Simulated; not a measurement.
# Ir, LDA with spin-orbit coupling: a self-consistent calculation at fixed positions

Program: an electronic-structure code (development build), plane waves with its own PAW datasets. The cell is a known structure type with other elements put in, at an estimated volume. It was generated, and needn't be a real material.

## Input

Lengths are in Å, energies in eV and positions fractional. Keys for the starting density, mixing and convergence are left out.

```yaml
crystal:
  lattice:
    - [0.0, 1.958545, 1.958545]
    - [1.958545, 0.0, 1.958545]
    - [1.958545, 1.958545, 0.0]
  atoms:
    - { symbol: Ir, position: [0.0, 0.0, 0.0] }
kpoints:
  mp_grid: { grid: [8, 8, 8], shift: [0.0, 0.0, 0.0] }
magnetization:
  noncollinear: true
  spin_orbit: true
scf:
  occupations: { method: fermi_dirac }
hamiltonian:
  pseudopotentials: { kind: paw_fr }
  xc: lda
basis:
  ecutwfc: 420
```

## Result

- Free energy: -11693.8784 eV per cell, -11693.8784 eV per atom (its zero depends on the PAW datasets)
- Energy extrapolated to zero smearing: -11693.8492 eV per cell
- Valence electrons: 17
- k-points at the start of the run: 29
- Spin: spinor wavefunctions, with every site's spin moment under 0.01 μB

Electrons near each atom are the smooth valence density's integral over a sphere (radii in Å: Ir 1.40). The spheres may overlap, only waves up to 11 Å⁻¹ are summed, and the values aren't ionic charges.

| Atom | Electrons |
|---|---|
| Ir 1 | 16.03 |

Long-wave Fourier components of the smooth valence density, as its integral over the cell times exp(-iG·r), in electrons:

| h k l | d, Å | Re | Im |
|---|---|---|---|
| 0 1 0 | 2.261 | 6.93 | 0.00 |
| 1 0 0 | 2.261 | 6.93 | 0.00 |
| 1 1 1 | 2.261 | 6.93 | 0.00 |
| 0 0 1 | 2.261 | 6.93 | 0.00 |
| 0 1 1 | 1.958 | 5.44 | 0.00 |
| 1 0 1 | 1.958 | 5.44 | 0.00 |
| 1 1 0 | 1.958 | 5.44 | 0.00 |
| 1 1 2 | 1.385 | 2.24 | 0.00 |
| 1 2 1 | 1.385 | 2.24 | 0.00 |
| 1 -1 0 | 1.385 | 2.24 | 0.00 |
| 2 1 1 | 1.385 | 2.24 | 0.00 |
| 0 1 -1 | 1.385 | 2.24 | 0.00 |
| 1 0 -1 | 1.385 | 2.24 | 0.00 |
| 1 2 2 | 1.181 | 1.14 | 0.00 |

This state isn't known to be the ground state.
